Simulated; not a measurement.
# BeK4As2, r2SCAN: a self-consistent calculation at fixed positions

Program: an electronic-structure code (development build), plane waves with its own PAW datasets. The cell is strained, with displaced atoms. It was generated, and needn't be a real material.

## Input

Lengths are in Å, energies in eV and positions fractional. Keys for the starting density, mixing and convergence are left out.

```yaml
crystal:
  lattice:
    - [2.883885, 5.030616, -0.045347]
    - [-2.880878, 5.028879, -0.017446]
    - [-0.04324, -3.408046, 8.908954]
  atoms:
    - { symbol: Be, position: [0.969547, 0.005592, 0.991036] }
    - { symbol: K, position: [0.387783, 0.409992, 0.142725] }
    - { symbol: K, position: [0.648689, 0.566081, 0.858502] }
    - { symbol: As, position: [0.082654, 0.098646, 0.238442] }
    - { symbol: As, position: [0.926826, 0.874019, 0.760869] }
    - { symbol: K, position: [0.234657, 0.192993, 0.624005] }
    - { symbol: K, position: [0.787751, 0.794064, 0.389694] }
kpoints:
  mp_grid: { grid: [4, 4, 2], shift: [0.5, 0.5, 0.5] }
magnetization:
  spin_polarized: false
scf:
  occupations: { method: cold, width: 0.0224 }
  lower_state_search: "off"
hamiltonian:
  pseudopotentials: { kind: paw }
  xc: r2scan
basis:
  ecutwfc: 500
```

## Result

- Free energy: -15996.0774 eV per cell, -2285.1539 eV per atom (its zero depends on the PAW datasets)
- Energy extrapolated to zero smearing: -15996.0774 eV per cell
- Valence electrons: 68
- k-points at the start of the run: 16
- Spin: not polarised

Electrons near each atom are the smooth valence density's integral over a sphere (radii in Å: Be 1.31, K 1.40, As 1.40). The spheres may overlap, only waves up to 11 Å⁻¹ are summed, and the values aren't ionic charges.

| Atom | Electrons |
|---|---|
| Be 1 | 1.88 |
| K 2 | 7.83 |
| K 3 | 7.83 |
| As 4 | 14.03 |
| As 5 | 14.12 |
| K 6 | 7.82 |
| K 7 | 7.82 |

Long-wave Fourier components of the smooth valence density, as its integral over the cell times exp(-iG·r), in electrons:

| h k l | d, Å | Re | Im |
|---|---|---|---|
| 0 0 1 | 8.887 | 1.95 | 0.54 |
| 1 1 -1 | 4.954 | 22.7 | 1.81 |
| 0 1 0 | 4.917 | 13.2 | 0.94 |
| 1 0 0 | 4.904 | 17.1 | 0.48 |
| 1 0 -1 | 4.706 | 6.02 | -0.23 |
| 1 1 0 | 4.686 | 2.02 | 0.93 |
| 0 1 -1 | 4.678 | 4.83 | 0.20 |
| 0 0 2 | 4.444 | -25.5 | -0.08 |
| 1 1 -2 | 4.039 | -12.5 | 0.37 |
| 0 1 1 | 4.004 | -19.6 | -2.01 |
| 1 0 1 | 3.974 | -14.5 | 1.16 |
| 1 0 -2 | 3.675 | 4.17 | -0.25 |
| 0 1 -2 | 3.644 | 4.67 | 0.74 |
| 1 1 1 | 3.636 | 2.30 | -2.31 |

This state isn't known to be the ground state.
